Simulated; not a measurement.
# Ba2CaRuO6, r2SCAN: a self-consistent calculation at fixed positions

Program: an electronic-structure code (development build), plane waves with its own PAW datasets. The cell is a known structure type with other elements put in, then strained and with its atoms displaced. It was generated, and needn't be a real material.

## Input

Lengths are in Å, energies in eV and positions fractional. Keys for the starting density, mixing and convergence are left out.

```yaml
crystal:
  lattice:
    - [0.008106, 4.245935, 4.15959]
    - [4.173786, 0.000726, 4.16697]
    - [4.135129, 4.214658, 0.039383]
  atoms:
    - { symbol: Ba, position: [0.282109, 0.22181, 0.29766] }
    - { symbol: Ba, position: [0.724564, 0.795864, 0.766729] }
    - { symbol: Ca, position: [0.496648, 0.514699, 0.477307] }
    - { symbol: Ru, position: [0.014312, 0.01587, 0.971734] }
    - { symbol: O, position: [0.780392, 0.244515, 0.2004] }
    - { symbol: O, position: [0.224253, 0.753841, 0.240156] }
    - { symbol: O, position: [0.250034, 0.762069, 0.755424] }
    - { symbol: O, position: [0.763407, 0.246084, 0.735836] }
    - { symbol: O, position: [0.295824, 0.248584, 0.743568] }
    - { symbol: O, position: [0.74428, 0.778179, 0.241193] }
kpoints:
  mp_grid: { grid: [4, 4, 4], shift: [0.0, 0.5, 0.0] }
magnetization:
  spin_polarized: false
scf:
  occupations: { method: fermi_dirac }
  lower_state_search: "off"
hamiltonian:
  pseudopotentials: { kind: paw }
  xc: r2scan
basis:
  ecutwfc: 500
```

## Result

- Free energy: -23058.9004 eV per cell, -2305.8900 eV per atom (its zero depends on the PAW datasets)
- Energy extrapolated to zero smearing: -23058.7781 eV per cell
- Valence electrons: 82
- k-points at the start of the run: 32
- Spin: not polarised

Electrons near each atom are the smooth valence density's integral over a sphere (radii in Å: Ba 1.40, Ca 1.40, Ru 1.40, O 0.95). The spheres may overlap, only waves up to 11 Å⁻¹ are summed, and the values aren't ionic charges.

| Atom | Electrons |
|---|---|
| Ba 1 | 7.39 |
| Ba 2 | 7.38 |
| Ca 3 | 9.26 |
| Ru 4 | 15.41 |
| O 5 | 5.67 |
| O 6 | 5.64 |
| O 7 | 5.66 |
| O 8 | 5.62 |
| O 9 | 5.68 |
| O 10 | 5.63 |

Long-wave Fourier components of the smooth valence density, as its integral over the cell times exp(-iG·r), in electrons:

| h k l | d, Å | Re | Im |
|---|---|---|---|
| 1 1 1 | 4.839 | 7.04 | -0.56 |
| 0 1 0 | 4.838 | 9.67 | -0.78 |
| 1 0 0 | 4.825 | 3.24 | -1.08 |
| 0 0 1 | 4.778 | 5.38 | 1.63 |
| 1 0 1 | 4.230 | 19.0 | 3.01 |
| 0 1 1 | 4.150 | 19.3 | 3.24 |
| 1 1 0 | 4.143 | 18.3 | -0.50 |
| 1 -1 0 | 2.973 | 12.1 | 0.90 |
| 2 1 1 | 2.971 | 12.9 | -1.86 |
| 1 1 2 | 2.951 | 12.1 | -4.39 |
| 1 2 1 | 2.949 | 12.4 | -0.09 |
| 0 1 -1 | 2.949 | 11.5 | -2.49 |
| 1 0 -1 | 2.916 | 12.5 | 1.25 |
| 2 0 1 | 2.549 | 0.96 | -1.18 |

This state isn't known to be the ground state.
